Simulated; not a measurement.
# N8Be4Si4, a composed functional: a self-consistent calculation at fixed positions

Program: an electronic-structure code (development build), plane waves with its own PAW datasets. The cell is a known structure type with other elements put in, at an estimated volume, with no exact symmetry. It was generated, and needn't be a real material.

## Input

Lengths are in Å, energies in eV and positions fractional. Keys for the starting density, mixing and convergence are left out.

```yaml
crystal:
  lattice:
    - [4.97711632, 0.2683664, -0.13478438]
    - [0.30988604, 5.80397513, -0.14507102]
    - [-0.12657852, -0.11798559, 4.64679437]
  atoms:
    - { symbol: "N", position: [0.080914, 0.129232, 0.363326] }
    - { symbol: "N", position: [0.923423, 0.876604, 0.885061] }
    - { symbol: "N", position: [0.422018, 0.612244, 0.898638] }
    - { symbol: "N", position: [0.600001, 0.389054, 0.377353] }
    - { symbol: Be, position: [0.078734, 0.619589, 0.015553] }
    - { symbol: Be, position: [0.886433, 0.370913, 0.496672] }
    - { symbol: Be, position: [0.407462, 0.129759, 0.524905] }
    - { symbol: Be, position: [0.581807, 0.873193, 0.012781] }
    - { symbol: "N", position: [0.080271, 0.6382, 0.383468] }
    - { symbol: "N", position: [0.949678, 0.371607, 0.873216] }
    - { symbol: "N", position: [0.415348, 0.138037, 0.877284] }
    - { symbol: "N", position: [0.569052, 0.860306, 0.364437] }
    - { symbol: Si, position: [0.070478, 0.116659, 0.009796] }
    - { symbol: Si, position: [0.915442, 0.86475, 0.490232] }
    - { symbol: Si, position: [0.406672, 0.636505, 0.525761] }
    - { symbol: Si, position: [0.545391, 0.36423, 0.987745] }
kpoints:
  mp_grid: { grid: [4, 3, 4], shift: [0.5, 0.5, 0.5] }
magnetization:
  spin_polarized: false
scf:
  occupations: { method: fermi_dirac }
  lower_state_search: "off"
hamiltonian:
  pseudopotentials: { kind: paw }
  xc: { exchange: r2scan, correlation: pbesol }
basis:
  ecutwfc: 500
```

## Result

- Free energy: -6047.1838 eV per cell, -377.9490 eV per atom (its zero depends on the PAW datasets)
- Energy extrapolated to zero smearing: -6047.1838 eV per cell
- Valence electrons: 64
- k-points at the start of the run: 24
- Spin: not polarised

Electrons near each atom are the smooth valence density's integral over a sphere (radii in Å: N 1.02, Be 1.31, Si 1.40). The spheres may overlap, only waves up to 11 Å⁻¹ are summed, and the values aren't ionic charges.

| Atom | Electrons |
|---|---|
| N 1 | 5.34 |
| N 2 | 5.32 |
| N 3 | 5.47 |
| N 4 | 5.36 |
| Be 5 | 3.51 |
| Be 6 | 3.84 |
| Be 7 | 3.21 |
| Be 8 | 3.29 |
| N 9 | 5.51 |
| N 10 | 5.25 |
| N 11 | 5.46 |
| N 12 | 5.30 |
| Si 13 | 6.02 |
| Si 14 | 5.62 |
| Si 15 | 5.50 |
| Si 16 | 6.03 |

Long-wave Fourier components of the smooth valence density, as the integral over the cell of the density times exp(-iG·r), in electrons:

| h k l | d, Å | Re | Im |
|---|---|---|---|
| 0 1 0 | 5.774 | -0.70 | 0.20 |
| 1 0 0 | 4.951 | 0.50 | -1.01 |
| 0 0 1 | 4.638 | 0.90 | -0.77 |
| 1 1 0 | 3.970 | 2.24 | -0.34 |
| 0 1 -1 | 3.700 | -0.99 | -2.22 |
| 1 -1 0 | 3.577 | 2.73 | 0.16 |
| 0 1 1 | 3.537 | 1.66 | -3.05 |
| 1 0 -1 | 3.473 | -0.95 | -1.01 |
| 1 0 1 | 3.303 | 0.44 | -0.91 |
| 1 1 -1 | 3.130 | 1.27 | 1.51 |
| 1 1 1 | 2.914 | -2.03 | -0.06 |
| 0 2 0 | 2.887 | -1.20 | -0.08 |
| 1 -1 -1 | 2.843 | 1.39 | 0.61 |
| 1 -1 1 | 2.822 | 1.47 | 0.84 |

This state isn't known to be the ground state.
